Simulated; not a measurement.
# TiAgK2F6, PBE +U: a self-consistent calculation at fixed positions

Program: an electronic-structure code (development build), plane waves with its own PAW datasets. The cell is a known structure type with other elements put in, at an estimated volume. It was generated, and needn't be a real material.

## Input

Lengths are in Å, energies in eV and positions fractional. Keys for the starting density, mixing and convergence are left out.

```yaml
crystal:
  lattice:
    - [0.0, 4.27048263, 4.27048263]
    - [4.27048263, 0.0, 4.27048263]
    - [4.27048263, 4.27048263, 0.0]
  symmetry: { detect: false, time_reversal: true }
  atoms:
    - { symbol: Ti, position: [0.0, 0.0, 0.0], spin: 1.0 }
    - { symbol: Ag, position: [0.5, 0.5, 0.5] }
    - { symbol: K, position: [0.25, 0.25, 0.25] }
    - { symbol: K, position: [0.75, 0.75, 0.75] }
    - { symbol: F, position: [0.772802889, 0.227197111, 0.227197111] }
    - { symbol: F, position: [0.227197111, 0.772802889, 0.772802889] }
    - { symbol: F, position: [0.227197111, 0.772802889, 0.227197111] }
    - { symbol: F, position: [0.772802889, 0.227197111, 0.772802889] }
    - { symbol: F, position: [0.227197111, 0.227197111, 0.772802889] }
    - { symbol: F, position: [0.772802889, 0.772802889, 0.227197111] }
kpoints:
  mp_grid: { grid: [4, 4, 4], shift: [0.0, 0.0, 0.0] }
magnetization:
  spin_polarized: true
scf:
  occupations: { method: fermi_dirac }
hamiltonian:
  pseudopotentials: { kind: paw }
  xc: pbe
  hubbard:
    projectors: all-electron-ortho-atomic
    sites: [{ species: Ti, l: d, u_eff: 1.6 }]
basis:
  ecutwfc: 420
```

## Result

- Free energy: -18024.7732 eV per cell, -1802.4773 eV per atom (its zero depends on the PAW datasets)
- Energy extrapolated to zero smearing: -18024.7719 eV per cell
- Valence electrons: 91
- k-points at the start of the run: 36
- Spin: collinear
- Total spin moment of the cell: about 1.0 μB

Electrons near each atom are the smooth valence density's integral over a sphere (radii in Å: Ti 1.40, Ag 1.40, K 1.40, F 0.96). The spheres may overlap, only waves up to 11 Å⁻¹ are summed, and the values aren't ionic charges. The spin moments are the program's own, from other spheres that don't overlap.

| Atom | Electrons | Spin moment, μB |
|---|---|---|
| Ti 1 | 11.91 | 0.69 |
| Ag 2 | 17.95 | 0.00 |
| K 3 | 7.80 | 0.00 |
| K 4 | 7.80 | 0.00 |
| F 5 | 6.73 | 0.00 |
| F 6 | 6.73 | 0.00 |
| F 7 | 6.74 | 0.01 |
| F 8 | 6.74 | 0.01 |
| F 9 | 6.73 | 0.00 |
| F 10 | 6.73 | 0.00 |

Eigenvalues of the Hubbard occupation matrices (spin up; spin down):

- Ti 1 3d: 0.11 0.11 0.19 0.20 0.99; 0.09 0.10 0.10 0.18 0.19

Long-wave Fourier components of the smooth valence density, as its integral over the cell times exp(-iG·r), in electrons:

| h k l | d, Å | Re | Im |
|---|---|---|---|
| 0 0 1 | 4.931 | -1.07 | 0.00 |
| 0 1 0 | 4.931 | -1.04 | 0.00 |
| 1 0 0 | 4.931 | -1.07 | 0.00 |
| 1 1 1 | 4.931 | -1.04 | 0.00 |
| 0 1 1 | 4.271 | 24.5 | 0.00 |
| 1 0 1 | 4.271 | 24.4 | 0.00 |
| 1 1 0 | 4.271 | 24.5 | 0.00 |
| 0 1 -1 | 3.020 | 20.0 | 0.00 |
| 1 0 -1 | 3.020 | 19.9 | 0.00 |
| 1 1 2 | 3.020 | 20.0 | 0.00 |
| 1 2 1 | 3.020 | 20.1 | 0.00 |
| 1 -1 0 | 3.020 | 20.0 | 0.00 |
| 2 1 1 | 3.020 | 20.0 | 0.00 |
| 0 1 2 | 2.575 | -6.26 | 0.00 |

This state isn't known to be the ground state.
